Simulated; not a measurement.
# Cr2Se2, r2SCAN: a self-consistent calculation at fixed positions

Program: an electronic-structure code (development build), plane waves with its own PAW datasets. The cell is a known structure type with other elements put in, at an estimated volume. It was generated, and needn't be a real material.

## Input

Lengths are in Å, energies in eV and positions fractional. Keys for the starting density, mixing and convergence are left out.

```yaml
crystal:
  lattice:
    - [5.56422289, 2.78211144, 2.78211144]
    - [2.78211144, 5.56422289, 2.78211144]
    - [2.78211144, 2.78211144, 5.56422289]
  atoms:
    - { symbol: Cr, position: [0.0, 0.0, 0.0], spin: 3.0 }
    - { symbol: Cr, position: [0.5, 0.5, 0.5], spin: 3.0 }
    - { symbol: Se, position: [0.25, 0.25, 0.25] }
    - { symbol: Se, position: [0.75, 0.75, 0.75] }
kpoints:
  mp_grid: { grid: [5, 5, 5], shift: [0.5, 0.5, 0.5] }
magnetization:
  spin_polarized: true
scf:
  occupations: { method: fermi_dirac, width: 0.0146 }
hamiltonian:
  pseudopotentials: { kind: paw }
  xc: r2scan
basis:
  ecutwfc: 500
```

## Result

- Free energy: -17724.1459 eV per cell, -4431.0365 eV per atom (its zero depends on the PAW datasets)
- Energy extrapolated to zero smearing: -17724.1446 eV per cell
- Valence electrons: 60
- k-points at the start of the run: 19
- Spin: collinear
- Total spin moment of the cell: about 8.0 μB

Electrons near each atom are the smooth valence density's integral over a sphere (radii in Å: Cr 1.40, Se 1.40). The spheres may overlap, only waves up to 11 Å⁻¹ are summed, and the values aren't ionic charges. The spin moments are the program's own, from other spheres that don't overlap.

| Atom | Electrons | Spin moment, μB |
|---|---|---|
| Cr 1 | 12.78 | 3.82 |
| Cr 2 | 12.78 | 3.82 |
| Se 3 | 15.05 | -0.15 |
| Se 4 | 15.05 | -0.15 |

Long-wave Fourier components of the smooth valence density, as the integral over the cell of the density times exp(-iG·r), in electrons:

| h k l | d, Å | Re | Im |
|---|---|---|---|
| 1 0 1 | 3.212 | -3.26 | 0.00 |
| 1 1 0 | 3.212 | -3.26 | 0.00 |
| 0 1 1 | 3.212 | -3.26 | 0.00 |
| 2 2 2 | 3.212 | -3.26 | 0.00 |
| 1 1 2 | 2.782 | 38.5 | 0.00 |
| 2 1 1 | 2.782 | 38.5 | 0.00 |
| 1 2 1 | 2.782 | 38.5 | 0.00 |
| 0 1 -1 | 1.967 | 28.5 | 0.00 |
| 1 0 -1 | 1.967 | 28.5 | 0.00 |
| 1 -1 0 | 1.967 | 28.5 | 0.00 |
| 3 2 3 | 1.967 | 28.5 | 0.00 |
| 2 3 3 | 1.967 | 28.5 | 0.00 |
| 3 3 2 | 1.967 | 28.5 | 0.00 |
| 0 0 2 | 1.678 | -1.87 | 0.00 |

This state isn't known to be the ground state.
